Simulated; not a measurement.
# Mn4S4, a composed functional: a self-consistent calculation at fixed positions

Program: an electronic-structure code (development build), plane waves with its own PAW datasets. The cell is a crystal's, with a point defect. It was generated, and needn't be a real material.

## Input

Lengths are in Å, energies in eV and positions fractional. Keys for the starting density, mixing and convergence are left out.

```yaml
crystal:
  lattice:
    - [-2.593473, 0.000623, 2.55684]
    - [2.675826, -5.400587, 2.637947]
    - [2.610828, 5.336835, 2.57544]
  atoms:
    - { symbol: Mn, position: [0.991929, 0.005165, 0.999129] }
    - { symbol: Mn, position: [0.995059, 0.502997, 0.498379] }
    - { symbol: S, position: [0.497967, 0.995571, 0.494494] }
    - { symbol: Mn, position: [0.500219, 0.49358, 0.998825] }
    - { symbol: S, position: [0.996281, 0.245349, 0.746794] }
    - { symbol: S, position: [0.979825, 0.755441, 0.261057] }
    - { symbol: Mn, position: [0.504346, 0.257361, 0.247986] }
    - { symbol: S, position: [0.490035, 0.758452, 0.756799] }
kpoints:
  mp_grid: { grid: [5, 3, 3], shift: [0.5, 0.5, 0.0] }
magnetization:
  spin_polarized: false
scf:
  occupations: { method: fermi_dirac }
  lower_state_search: "off"
hamiltonian:
  pseudopotentials: { kind: paw }
  xc:
    exchange: { pbe: { weight: 1.0, kappa: 1.115, mu: 0.102 } }
    correlation: { pbe: { weight: 1.0, beta: 0.0831 } }
total_charge: 1
basis:
  ecutwfc: 420
```

## Result

- Free energy: -18922.2836 eV per cell, -2365.2855 eV per atom (its zero depends on the PAW datasets)
- Energy extrapolated to zero smearing: -18921.9166 eV per cell
- Valence electrons: 83
- k-points at the start of the run: 23
- Spin: not polarised

Electrons near each atom are the smooth valence density's integral over a sphere (radii in Å: Mn 1.40, S 1.32). The spheres may overlap, only waves up to 11 Å⁻¹ are summed, and the values aren't ionic charges.

| Atom | Electrons |
|---|---|
| Mn 1 | 13.97 |
| Mn 2 | 13.96 |
| S 3 | 4.94 |
| Mn 4 | 13.94 |
| S 5 | 5.03 |
| S 6 | 5.03 |
| Mn 7 | 14.09 |
| S 8 | 5.08 |

Long-wave Fourier components of the smooth valence density, as its integral over the cell times exp(-iG·r), in electrons:

| h k l | d, Å | Re | Im |
|---|---|---|---|
| 0 1 0 | 6.155 | -8.71 | -9.29 |
| 0 0 1 | 6.058 | 8.59 | -8.81 |
| 0 1 -1 | 5.368 | 17.1 | -2.34 |
| 0 1 1 | 3.712 | -0.02 | -0.62 |
| 1 0 0 | 3.642 | -0.10 | 1.52 |
| 0 2 -1 | 3.245 | 6.85 | -7.34 |
| 0 1 -2 | 3.203 | -6.76 | 7.46 |
| 1 -1 0 | 3.150 | 8.20 | -7.87 |
| 1 0 -1 | 3.137 | -9.15 | -7.57 |
| 1 1 0 | 3.118 | 8.58 | 8.12 |
| 1 0 1 | 3.106 | -7.63 | 8.03 |
| 0 2 0 | 3.078 | 15.6 | 1.21 |
| 0 0 2 | 3.029 | 15.6 | 0.89 |
| 1 -1 1 | 3.014 | 15.5 | 0.45 |

This state isn't known to be the ground state.
